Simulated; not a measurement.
# Ba2CaMoO6, a composed functional: a self-consistent calculation at fixed positions

Program: an electronic-structure code (development build), plane waves with its own PAW datasets. The cell is strained, with displaced atoms. It was generated, and needn't be a real material.

## Input

Lengths are in Å, energies in eV and positions fractional. Keys for the starting density, mixing and convergence are left out.

```yaml
crystal:
  lattice:
    - [-0.024801, 4.15972, 4.238049]
    - [4.182136, -0.033409, 4.246657]
    - [4.143122, 4.129314, 0.005605]
  atoms:
    - { symbol: Ba, position: [0.26611, 0.253474, 0.237062] }
    - { symbol: Ba, position: [0.743601, 0.753061, 0.76357] }
    - { symbol: Ca, position: [0.998046, 0.991339, 0.014011] }
    - { symbol: Mo, position: [0.507257, 0.498918, 0.498271] }
    - { symbol: O, position: [0.717295, 0.26705, 0.278599] }
    - { symbol: O, position: [0.28597, 0.71769, 0.281531] }
    - { symbol: O, position: [0.254831, 0.74449, 0.72985] }
    - { symbol: O, position: [0.732302, 0.264929, 0.723663] }
    - { symbol: O, position: [0.264498, 0.270836, 0.745475] }
    - { symbol: O, position: [0.732127, 0.719807, 0.264662] }
kpoints:
  mp_grid: { grid: [4, 4, 4], shift: [0.0, 0.0, 0.0] }
magnetization:
  spin_polarized: false
scf:
  occupations: { method: fermi_dirac }
  lower_state_search: "off"
hamiltonian:
  pseudopotentials: { kind: paw }
  xc: { exchange: { pbe: 0.45, slater: 0.55 }, correlation: pbe }
basis:
  ecutwfc: 420
```

## Result

- Free energy: -21641.2598 eV per cell, -2164.1260 eV per atom (its zero depends on the PAW datasets)
- Energy extrapolated to zero smearing: -21641.2598 eV per cell
- Valence electrons: 80
- k-points at the start of the run: 36
- Spin: not polarised

Electrons near each atom are the smooth valence density's integral over a sphere (radii in Å: Ba 1.40, Ca 1.40, Mo 1.40, O 0.95). The spheres may overlap, only waves up to 11 Å⁻¹ are summed, and the values aren't ionic charges.

| Atom | Electrons |
|---|---|
| Ba 1 | 7.34 |
| Ba 2 | 7.34 |
| Ca 3 | 8.83 |
| Mo 4 | 13.98 |
| O 5 | 5.69 |
| O 6 | 5.73 |
| O 7 | 5.64 |
| O 8 | 5.69 |
| O 9 | 5.63 |
| O 10 | 5.69 |

Long-wave Fourier components of the smooth valence density, as its integral over the cell times exp(-iG·r), in electrons:

| h k l | d, Å | Re | Im |
|---|---|---|---|
| 0 1 0 | 4.871 | -7.07 | 0.21 |
| 1 0 0 | 4.858 | -8.00 | 0.52 |
| 1 1 1 | 4.819 | -8.56 | 0.14 |
| 0 0 1 | 4.811 | -6.15 | -0.60 |
| 1 1 0 | 4.239 | 16.8 | 0.77 |
| 0 1 1 | 4.175 | 16.7 | 1.21 |
| 1 0 1 | 4.161 | 17.1 | 0.64 |
| 1 2 1 | 2.980 | 11.5 | -0.36 |
| 0 1 -1 | 2.971 | 11.4 | -0.58 |
| 1 -1 0 | 2.970 | 11.4 | -1.00 |
| 1 0 -1 | 2.970 | 11.1 | -1.79 |
| 2 1 1 | 2.969 | 11.7 | 0.34 |
| 1 1 2 | 2.925 | 11.2 | -0.99 |
| 1 2 0 | 2.555 | 1.05 | 0.96 |

This state isn't known to be the ground state.
